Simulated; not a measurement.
# K4HgP2, PBE: a self-consistent calculation at fixed positions

Program: an electronic-structure code (development build), plane waves with its own PAW datasets. The cell is strained, with displaced atoms. It was generated, and needn't be a real material.

## Input

Lengths are in Å, energies in eV and positions fractional. Keys for the starting density, mixing and convergence are left out.

```yaml
crystal:
  lattice:
    - [2.651563, 4.892586, -0.077922]
    - [-2.905407, 5.039143, -0.027322]
    - [0.00438, -3.406923, 9.167097]
  atoms:
    - { symbol: K, position: [0.354759, 0.389798, 0.146043] }
    - { symbol: K, position: [0.60782, 0.577789, 0.824032] }
    - { symbol: Hg, position: [0.023692, 0.008898, 0.034311] }
    - { symbol: P, position: [0.106616, 0.091665, 0.281259] }
    - { symbol: P, position: [0.934932, 0.956022, 0.750308] }
    - { symbol: K, position: [0.222217, 0.215538, 0.60872] }
    - { symbol: K, position: [0.783802, 0.791385, 0.389872] }
kpoints:
  mp_grid: { grid: [4, 4, 2], shift: [0.0, 0.0, 0.0] }
magnetization:
  spin_polarized: false
scf:
  occupations: { method: fermi_dirac }
  lower_state_search: "off"
hamiltonian:
  pseudopotentials: { kind: paw }
  xc: pbe
basis:
  ecutwfc: 420
```

## Result

- Free energy: -21478.1452 eV per cell, -3068.3065 eV per atom (its zero depends on the PAW datasets)
- Energy extrapolated to zero smearing: -21478.1433 eV per cell
- Valence electrons: 66
- k-points at the start of the run: 20
- Spin: not polarised

Electrons near each atom are the smooth valence density's integral over a sphere (radii in Å: K 1.40, Hg 1.40, P 1.39). The spheres may overlap, only waves up to 11 Å⁻¹ are summed, and the values aren't ionic charges.

| Atom | Electrons |
|---|---|
| K 1 | 7.83 |
| K 2 | 7.86 |
| Hg 3 | 18.75 |
| P 4 | 4.56 |
| P 5 | 4.28 |
| K 6 | 7.85 |
| K 7 | 7.84 |

Long-wave Fourier components of the smooth valence density, as its integral over the cell times exp(-iG·r), in electrons:

| h k l | d, Å | Re | Im |
|---|---|---|---|
| 0 0 1 | 9.129 | 13.5 | -3.12 |
| 1 1 -1 | 4.899 | 18.0 | -2.38 |
| 0 1 0 | 4.881 | 15.0 | -3.15 |
| 0 1 -1 | 4.651 | 7.94 | 2.71 |
| 1 0 0 | 4.650 | 15.3 | -4.35 |
| 1 1 0 | 4.631 | 9.86 | -3.35 |
| 0 0 2 | 4.565 | 4.46 | -6.34 |
| 1 0 -1 | 4.516 | 11.7 | 1.27 |
| 1 1 -2 | 4.059 | 1.24 | 3.26 |
| 0 1 1 | 4.025 | 5.88 | -5.63 |
| 1 0 1 | 3.850 | 4.63 | -7.08 |
| 0 1 -2 | 3.664 | 30.2 | 3.78 |
| 1 1 1 | 3.637 | 30.6 | -1.25 |
| 1 0 -2 | 3.632 | 31.7 | 2.54 |

This state isn't known to be the ground state.
